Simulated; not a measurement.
# Si7Li4AuCa4, r2SCAN: a self-consistent calculation at fixed positions

Program: an electronic-structure code (development build), plane waves with its own PAW datasets. The cell is a crystal's, with a point defect. It was generated, and needn't be a real material.

## Input

Lengths are in Å, energies in eV and positions fractional. Keys for the starting density, mixing and convergence are left out.

```yaml
crystal:
  lattice:
    - [7.847604, 0.203081, -0.049043]
    - [0.096705, 3.85941, -0.004515]
    - [-0.065698, -0.0127, 10.755196]
  atoms:
    - { symbol: Si, position: [0.259912, 0.29563, 0.415759] }
    - { symbol: Si, position: [0.282691, 0.723091, 0.934568] }
    - { symbol: Si, position: [0.70032, 0.255058, 0.072586] }
    - { symbol: Si, position: [0.75072, 0.786514, 0.556006] }
    - { symbol: Li, position: [0.006979, 0.182986, 0.622269] }
    - { symbol: Li, position: [0.488081, 0.832183, 0.108164] }
    - { symbol: Li, position: [0.519115, 0.245775, 0.853063] }
    - { symbol: Li, position: [0.992902, 0.716788, 0.36932] }
    - { symbol: Si, position: [0.665339, 0.194928, 0.650328] }
    - { symbol: Si, position: [0.820614, 0.764744, 0.194057] }
    - { symbol: Au, position: [0.165449, 0.261943, 0.831618] }
    - { symbol: Si, position: [0.307649, 0.781769, 0.302923] }
    - { symbol: Ca, position: [0.149579, 0.303249, 0.152801] }
    - { symbol: Ca, position: [0.352104, 0.759244, 0.63375] }
    - { symbol: Ca, position: [0.62983, 0.210158, 0.350061] }
    - { symbol: Ca, position: [0.882764, 0.770656, 0.891804] }
kpoints:
  mp_grid: { grid: [3, 5, 2], shift: [0.5, 0.0, 0.5] }
magnetization:
  spin_polarized: false
scf:
  occupations: { method: cold, width: 0.0146 }
  lower_state_search: "off"
hamiltonian:
  pseudopotentials: { kind: paw }
  xc: r2scan
basis:
  ecutwfc: 500
```

## Result

- Free energy: -25748.3009 eV per cell, -1609.2688 eV per atom (its zero depends on the PAW datasets)
- Energy extrapolated to zero smearing: -25748.3009 eV per cell
- Valence electrons: 99
- k-points at the start of the run: 15
- Spin: not polarised

Electrons near each atom are the smooth valence density's integral over a sphere (radii in Å: Si 1.40, Li 1.40, Au 1.40, Ca 1.40). The spheres may overlap, only waves up to 11 Å⁻¹ are summed, and the values aren't ionic charges.

| Atom | Electrons |
|---|---|
| Si 1 | 3.47 |
| Si 2 | 3.43 |
| Si 3 | 3.27 |
| Si 4 | 3.60 |
| Li 5 | 2.69 |
| Li 6 | 2.95 |
| Li 7 | 2.79 |
| Li 8 | 2.92 |
| Si 9 | 3.61 |
| Si 10 | 3.33 |
| Au 11 | 18.08 |
| Si 12 | 3.54 |
| Ca 13 | 8.51 |
| Ca 14 | 8.40 |
| Ca 15 | 8.51 |
| Ca 16 | 8.40 |

Long-wave Fourier components of the smooth valence density, as its integral over the cell times exp(-iG·r), in electrons:

| h k l | d, Å | Re | Im |
|---|---|---|---|
| 0 0 1 | 10.755 | 7.79 | 9.18 |
| 1 0 0 | 7.840 | 5.97 | -14.2 |
| 1 0 -1 | 6.372 | 0.96 | -12.3 |
| 1 0 1 | 6.298 | 23.0 | 0.73 |
| 0 0 2 | 5.377 | -11.2 | 11.5 |
| 1 0 -2 | 4.460 | -3.65 | 1.19 |
| 1 0 2 | 4.409 | -2.10 | 16.0 |
| 2 0 0 | 3.920 | -12.8 | -11.7 |
| 0 1 0 | 3.856 | 1.93 | -11.6 |
| 2 0 -1 | 3.697 | 3.38 | -1.64 |
| 2 0 1 | 3.668 | -6.45 | -6.94 |
| 0 1 -1 | 3.632 | -2.83 | -5.73 |
| 0 1 1 | 3.627 | -1.97 | -3.83 |
| 0 0 3 | 3.585 | -9.43 | 6.42 |

This state isn't known to be the ground state.
